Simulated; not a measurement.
# Lu5Sb2Fe, PBE: a self-consistent calculation at fixed positions

Program: an electronic-structure code (development build), plane waves with its own PAW datasets. The cell is a crystal's, with a point defect. It was generated, and needn't be a real material.

## Input

Lengths are in Å, energies in eV and positions fractional. Keys for the starting density, mixing and convergence are left out.

```yaml
crystal:
  lattice:
    - [8.046556, -0.065723, -0.067685]
    - [-4.080196, 7.053812, 0.102319]
    - [-0.034865, 0.040729, 4.238666]
  atoms:
    - { symbol: Lu, position: [0.617558, 0.007261, 0.489672] }
    - { symbol: Lu, position: [0.98511, 0.601908, 0.497996] }
    - { symbol: Sb, position: [0.334747, 0.655036, 0.056143] }
    - { symbol: Sb, position: [0.655996, 0.323927, 0.016925] }
    - { symbol: Lu, position: [0.212284, 0.997747, 0.976867] }
    - { symbol: Lu, position: [0.767512, 0.785701, 0.993949] }
    - { symbol: Lu, position: [0.026662, 0.248705, 0.010696] }
    - { symbol: Fe, position: [0.984432, 0.97951, 0.489534] }
kpoints:
  mp_grid: { grid: [3, 3, 4], shift: [0.5, 0.5, 0.5] }
magnetization:
  spin_polarized: false
scf:
  occupations: { method: cold, width: 0.0355 }
  lower_state_search: "off"
hamiltonian:
  pseudopotentials: { kind: paw }
  xc: pbe
basis:
  ecutwfc: 420
```

## Result

- Free energy: -91113.8180 eV per cell, -11389.2272 eV per atom (its zero depends on the PAW datasets)
- Energy extrapolated to zero smearing: -91113.8181 eV per cell
- Valence electrons: 171
- k-points at the start of the run: 18
- Spin: not polarised

Electrons near each atom are the smooth valence density's integral over a sphere (radii in Å: Lu 1.40, Sb 1.40, Fe 1.40). The spheres may overlap, only waves up to 11 Å⁻¹ are summed, and the values aren't ionic charges.

| Atom | Electrons |
|---|---|
| Lu 1 | 22.75 |
| Lu 2 | 22.73 |
| Sb 3 | 13.19 |
| Sb 4 | 13.17 |
| Lu 5 | 22.91 |
| Lu 6 | 22.96 |
| Lu 7 | 22.85 |
| Fe 8 | 15.71 |

Long-wave Fourier components of the smooth valence density, as its integral over the cell times exp(-iG·r), in electrons:

| h k l | d, Å | Re | Im |
|---|---|---|---|
| 1 -1 0 | 7.029 | -0.03 | 2.12 |
| 0 1 0 | 7.019 | 34.1 | 13.4 |
| 1 0 0 | 6.932 | 37.0 | 15.3 |
| 0 0 1 | 4.238 | 28.2 | -5.27 |
| 1 -2 0 | 4.074 | 14.3 | -7.50 |
| 2 -1 0 | 4.022 | 13.3 | -3.83 |
| 1 1 0 | 4.017 | -12.7 | -2.65 |
| 1 -1 -1 | 3.668 | 26.2 | -0.16 |
| 0 1 1 | 3.659 | -2.96 | -9.82 |
| 1 0 -1 | 3.623 | -3.39 | -19.7 |
| 1 0 1 | 3.608 | -2.36 | -16.2 |
| 0 1 -1 | 3.597 | -3.19 | -16.7 |
| 1 -1 1 | 3.591 | 39.4 | 6.76 |
| 2 -2 0 | 3.514 | -10.0 | 2.88 |

This state isn't known to be the ground state.
